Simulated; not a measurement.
# Co2O6Sr2, r2SCAN: a self-consistent calculation at fixed positions

Program: an electronic-structure code (development build), plane waves with its own PAW datasets. The cell is a known structure type with other elements put in, at an estimated volume. It was generated, and needn't be a real material.

## Input

Lengths are in Å, energies in eV and positions fractional. Keys for the starting density, mixing and convergence are left out.

```yaml
crystal:
  lattice:
    - [3.90135403, 0.0, 0.0]
    - [0.0, 3.90135403, 0.0]
    - [0.0, 0.0, 7.80270805]
  atoms:
    - { symbol: Co, position: [0.0, 0.0, 0.0], spin: 5.0 }
    - { symbol: Co, position: [0.0, 0.0, 0.5], spin: 5.0 }
    - { symbol: O, position: [0.5, 0.0, 0.0] }
    - { symbol: O, position: [0.5, 0.0, 0.5] }
    - { symbol: O, position: [0.0, 0.5, 0.0] }
    - { symbol: O, position: [0.0, 0.5, 0.5] }
    - { symbol: O, position: [0.0, 0.0, 0.25] }
    - { symbol: O, position: [0.0, 0.0, 0.75] }
    - { symbol: Sr, position: [0.5, 0.5, 0.25] }
    - { symbol: Sr, position: [0.5, 0.5, 0.75] }
kpoints:
  mp_grid: { grid: [5, 5, 3], shift: [0.0, 0.0, 0.0] }
magnetization:
  spin_polarized: true
scf:
  occupations: { method: fermi_dirac, width: 0.0316 }
hamiltonian:
  pseudopotentials: { kind: paw }
  xc: r2scan
basis:
  ecutwfc: 500
```

## Result

- Free energy: -20788.3402 eV per cell, -2078.8340 eV per atom (its zero depends on the PAW datasets)
- Energy extrapolated to zero smearing: -20788.3326 eV per cell
- Valence electrons: 90
- k-points at the start of the run: 38 (the crystal's symmetry wasn't imposed)
- Spin: collinear
- Total spin moment of the cell: about 6.6 μB

Electrons near each atom are the smooth valence density's integral over a sphere (radii in Å: Co 1.39, O 0.95, Sr 1.40). The spheres may overlap, only waves up to 11 Å⁻¹ are summed, and the values aren't ionic charges. The spin moments are the program's own, from other spheres that don't overlap.

| Atom | Electrons | Spin moment, μB |
|---|---|---|
| Co 1 | 17.27 | 2.45 |
| Co 2 | 17.27 | 2.45 |
| O 3 | 5.66 | 0.22 |
| O 4 | 5.66 | 0.22 |
| O 5 | 5.66 | 0.22 |
| O 6 | 5.66 | 0.22 |
| O 7 | 5.65 | 0.21 |
| O 8 | 5.65 | 0.21 |
| Sr 9 | 8.02 | 0.01 |
| Sr 10 | 8.02 | 0.01 |

Long-wave Fourier components of the smooth valence density, as its integral over the cell times exp(-iG·r), in electrons:

| h k l | d, Å | Re | Im |
|---|---|---|---|
| 0 1 0 | 3.901 | 25.6 | 0.00 |
| 1 0 0 | 3.901 | 25.6 | 0.00 |
| 0 0 2 | 3.901 | 25.6 | 0.00 |
| 1 1 0 | 2.759 | 23.3 | 0.00 |
| 1 -1 0 | 2.759 | 23.3 | 0.00 |
| 0 1 2 | 2.759 | 23.3 | 0.00 |
| 0 1 -2 | 2.759 | 23.3 | 0.00 |
| 1 0 2 | 2.759 | 23.3 | 0.00 |
| 1 0 -2 | 2.759 | 23.3 | 0.00 |
| 1 1 2 | 2.252 | -6.29 | 0.00 |
| 1 1 -2 | 2.252 | -6.29 | 0.00 |
| 1 -1 2 | 2.252 | -6.29 | 0.00 |
| 1 -1 -2 | 2.252 | -6.29 | 0.00 |
| 0 2 0 | 1.951 | 40.2 | 0.00 |

This state isn't known to be the ground state.
